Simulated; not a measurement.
# RbCrF6, r2SCAN: a self-consistent calculation at fixed positions

Program: an electronic-structure code (development build), plane waves with its own PAW datasets. The cell is a known structure type with other elements put in, at an estimated volume. It was generated, and needn't be a real material.

## Input

Lengths are in Å, energies in eV and positions fractional. Keys for the starting density, mixing and convergence are left out.

```yaml
crystal:
  lattice:
    - [2.718027, 4.70776, 0.0]
    - [-2.718027, 4.70776, 0.0]
    - [0.0, -3.138507, 4.961901]
  atoms:
    - { symbol: Rb, position: [0.5, 0.5, 0.5] }
    - { symbol: Cr, position: [0.0, 0.0, 0.0] }
    - { symbol: F, position: [0.22, 0.63, 0.775] }
    - { symbol: F, position: [0.925, 0.22, 0.775] }
    - { symbol: F, position: [0.63, 0.925, 0.775] }
    - { symbol: F, position: [0.78, 0.37, 0.225] }
    - { symbol: F, position: [0.075, 0.78, 0.225] }
    - { symbol: F, position: [0.37, 0.075, 0.225] }
kpoints:
  mp_grid: { grid: [4, 4, 4], shift: [0.0, 0.0, 0.0] }
magnetization:
  spin_polarized: false
scf:
  occupations: { method: methfessel_paxton, width: 0.0331 }
  lower_state_search: "off"
hamiltonian:
  pseudopotentials: { kind: paw }
  xc: r2scan
basis:
  ecutwfc: 500
```

## Result

- Free energy: -11518.8381 eV per cell, -1439.8548 eV per atom (its zero depends on the PAW datasets)
- Energy extrapolated to zero smearing: -11518.8373 eV per cell
- Valence electrons: 65
- k-points at the start of the run: 14
- Spin: not polarised

Electrons near each atom are the smooth valence density's integral over a sphere (radii in Å: Rb 1.40, Cr 1.40, F 0.96). The spheres may overlap, only waves up to 11 Å⁻¹ are summed, and the values aren't ionic charges.

| Atom | Electrons |
|---|---|
| Rb 1 | 7.67 |
| Cr 2 | 13.67 |
| F 3 | 6.63 |
| F 4 | 6.63 |
| F 5 | 6.63 |
| F 6 | 6.63 |
| F 7 | 6.63 |
| F 8 | 6.63 |

Long-wave Fourier components of the smooth valence density, as its integral over the cell times exp(-iG·r), in electrons:

| h k l | d, Å | Re | Im |
|---|---|---|---|
| 0 0 1 | 4.962 | 10.9 | 0.00 |
| 1 0 0 | 4.489 | 9.77 | 0.00 |
| 0 1 0 | 4.489 | 9.77 | 0.00 |
| 1 1 -1 | 4.489 | 9.77 | 0.00 |
| 1 0 -1 | 3.979 | 19.2 | 0.00 |
| 0 1 -1 | 3.979 | 19.2 | 0.00 |
| 1 1 0 | 3.979 | 19.2 | 0.00 |
| 0 1 1 | 2.919 | 11.4 | 0.00 |
| 1 0 1 | 2.919 | 11.4 | 0.00 |
| 1 1 -2 | 2.919 | 11.4 | 0.00 |
| 1 -1 0 | 2.718 | -2.28 | 0.00 |
| 2 1 -1 | 2.718 | -2.28 | 0.00 |
| 1 2 -1 | 2.718 | -2.28 | 0.00 |
| 1 0 -2 | 2.516 | 1.65 | 0.00 |

This state isn't known to be the ground state.
